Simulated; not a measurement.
# Ge2Tm2Ag2, PBE: a self-consistent calculation at fixed positions

Program: an electronic-structure code (development build), plane waves with its own PAW datasets. The cell is a known structure type with other elements put in, at an estimated volume. It was generated, and needn't be a real material.

## Input

Lengths are in Å, energies in eV and positions fractional. Keys for the starting density, mixing and convergence are left out.

```yaml
crystal:
  lattice:
    - [4.302913, 0.0, 0.0]
    - [-2.151457, 3.726433, 0.0]
    - [0.0, 0.0, 7.465044]
  atoms:
    - { symbol: Ge, position: [0.3333, 0.6667, 0.75] }
    - { symbol: Ge, position: [0.6666, 0.3333, 0.25] }
    - { symbol: Tm, position: [0.0, 0.0, 0.0] }
    - { symbol: Tm, position: [0.0, 0.0, 0.5] }
    - { symbol: Ag, position: [0.3333, 0.6667, 0.25] }
    - { symbol: Ag, position: [0.6666, 0.3333, 0.75] }
kpoints:
  mp_grid: { grid: [5, 5, 3], shift: [0.0, 0.0, 0.0] }
magnetization:
  spin_polarized: false
scf:
  occupations: { method: fermi_dirac }
  lower_state_search: "off"
hamiltonian:
  pseudopotentials: { kind: paw }
  xc: pbe
basis:
  ecutwfc: 420
```

## Result

- Free energy: -49596.4614 eV per cell, -8266.0769 eV per atom (its zero depends on the PAW datasets)
- Energy extrapolated to zero smearing: -49596.0733 eV per cell
- Valence electrons: 112
- k-points at the start of the run: 18
- Spin: not polarised

Electrons near each atom are the smooth valence density's integral over a sphere (radii in Å: Ge 1.40, Tm 1.40, Ag 1.40). The spheres may overlap, only waves up to 11 Å⁻¹ are summed, and the values aren't ionic charges.

| Atom | Electrons |
|---|---|
| Ge 1 | 13.14 |
| Ge 2 | 13.14 |
| Tm 3 | 20.85 |
| Tm 4 | 20.85 |
| Ag 5 | 18.41 |
| Ag 6 | 18.41 |

Long-wave Fourier components of the smooth valence density, as the integral over the cell of the density times exp(-iG·r), in electrons:

| h k l | d, Å | Re | Im |
|---|---|---|---|
| 0 0 2 | 3.732 | -15.3 | 0.00 |
| 0 1 0 | 3.726 | 9.88 | 0.00 |
| 1 -1 0 | 3.726 | 9.88 | -0.01 |
| 1 0 0 | 3.726 | 9.88 | -0.01 |
| 0 1 1 | 3.334 | 5.62 | 0.00 |
| 0 1 -1 | 3.334 | -5.62 | 0.00 |
| 1 -1 1 | 3.334 | 5.62 | 0.00 |
| 1 -1 -1 | 3.334 | -5.62 | 0.00 |
| 1 0 1 | 3.334 | -5.62 | 0.00 |
| 1 0 -1 | 3.334 | 5.62 | 0.00 |
| 0 1 2 | 2.637 | 49.4 | 0.00 |
| 0 1 -2 | 2.637 | 49.4 | 0.00 |
| 1 0 2 | 2.637 | 49.4 | 0.01 |
| 1 0 -2 | 2.637 | 49.4 | 0.01 |

This state isn't known to be the ground state. Spin polarisation was switched off, and a magnetic state may lie much lower.
